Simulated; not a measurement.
# CdTlS2Na3Cl3, a composed functional: a self-consistent calculation at fixed positions

Program: an electronic-structure code (development build), plane waves with its own PAW datasets. The cell is a stack of two films. It was generated, and needn't be a real material.

## Input

Lengths are in Å, energies in eV and positions fractional. Keys for the starting density, mixing and convergence are left out.

```yaml
crystal:
  lattice:
    - [3.750672, -0.008258, 0.001312]
    - [1.882486, -3.255492, -0.001021]
    - [0.006011, 0.008871, 17.149833]
  atoms:
    - { symbol: Cd, position: [0.037583, 0.717275, 0.221203] }
    - { symbol: Tl, position: [0.070867, 0.723018, 0.044644] }
    - { symbol: S, position: [0.405954, 0.012725, 0.306855] }
    - { symbol: S, position: [0.735765, 0.351966, 0.130449] }
    - { symbol: Na, position: [0.587789, 0.419148, 0.520516] }
    - { symbol: Na, position: [0.926188, 0.761915, 0.729164] }
    - { symbol: Na, position: [0.294114, 0.032767, 0.937213] }
    - { symbol: Cl, position: [0.951821, 0.768826, 0.429066] }
    - { symbol: Cl, position: [0.257052, 0.10239, 0.621345] }
    - { symbol: Cl, position: [0.605715, 0.42448, 0.830263] }
kpoints:
  mp_grid: { grid: [6, 6, 1], shift: [0.0, 0.0, 0.5] }
magnetization:
  spin_polarized: false
scf:
  occupations: { method: fermi_dirac }
  lower_state_search: "off"
hamiltonian:
  pseudopotentials: { kind: paw }
  xc:
    exchange: { pbe: { weight: 1.0, kappa: 0.878, mu: 0.1737 } }
    correlation: pbesol
basis:
  ecutwfc: 420
```

## Result

- Free energy: -29079.0500 eV per cell, -2907.9050 eV per atom (its zero depends on the PAW datasets)
- Energy extrapolated to zero smearing: -29078.9868 eV per cell
- Valence electrons: 93
- k-points at the start of the run: 20
- Spin: not polarised

Electrons near each atom are the smooth valence density's integral over a sphere (radii in Å: Cd 1.40, Tl 1.40, S 1.32, Na 1.40, Cl 1.28). The spheres may overlap, only waves up to 11 Å⁻¹ are summed, and the values aren't ionic charges.

| Atom | Electrons |
|---|---|
| Cd 1 | 18.82 |
| Tl 2 | 11.49 |
| S 3 | 5.10 |
| S 4 | 5.45 |
| Na 5 | 8.35 |
| Na 6 | 8.27 |
| Na 7 | 8.43 |
| Cl 8 | 6.16 |
| Cl 9 | 6.24 |
| Cl 10 | 6.25 |

Long-wave Fourier components of the smooth valence density, as its integral over the cell times exp(-iG·r), in electrons:

| h k l | d, Å | Re | Im |
|---|---|---|---|
| 0 0 1 | 17.150 | 7.99 | -11.5 |
| 0 0 2 | 8.575 | -5.15 | -9.08 |
| 0 0 3 | 5.717 | -6.16 | 7.91 |
| 0 0 4 | 4.287 | 17.4 | 6.40 |
| 0 0 5 | 3.430 | 3.65 | -6.87 |
| 1 1 0 | 3.255 | 4.24 | 18.4 |
| 0 1 0 | 3.251 | -1.74 | 20.4 |
| 1 0 0 | 3.243 | 16.6 | -5.46 |
| 1 1 1 | 3.198 | 13.2 | -0.32 |
| 1 1 -1 | 3.198 | -14.2 | 2.59 |
| 0 1 -1 | 3.195 | -8.70 | 3.48 |
| 0 1 1 | 3.194 | 16.3 | 9.51 |
| 1 0 1 | 3.187 | 4.75 | -20.7 |
| 1 0 -1 | 3.186 | 11.4 | 4.28 |

This state isn't known to be the ground state.
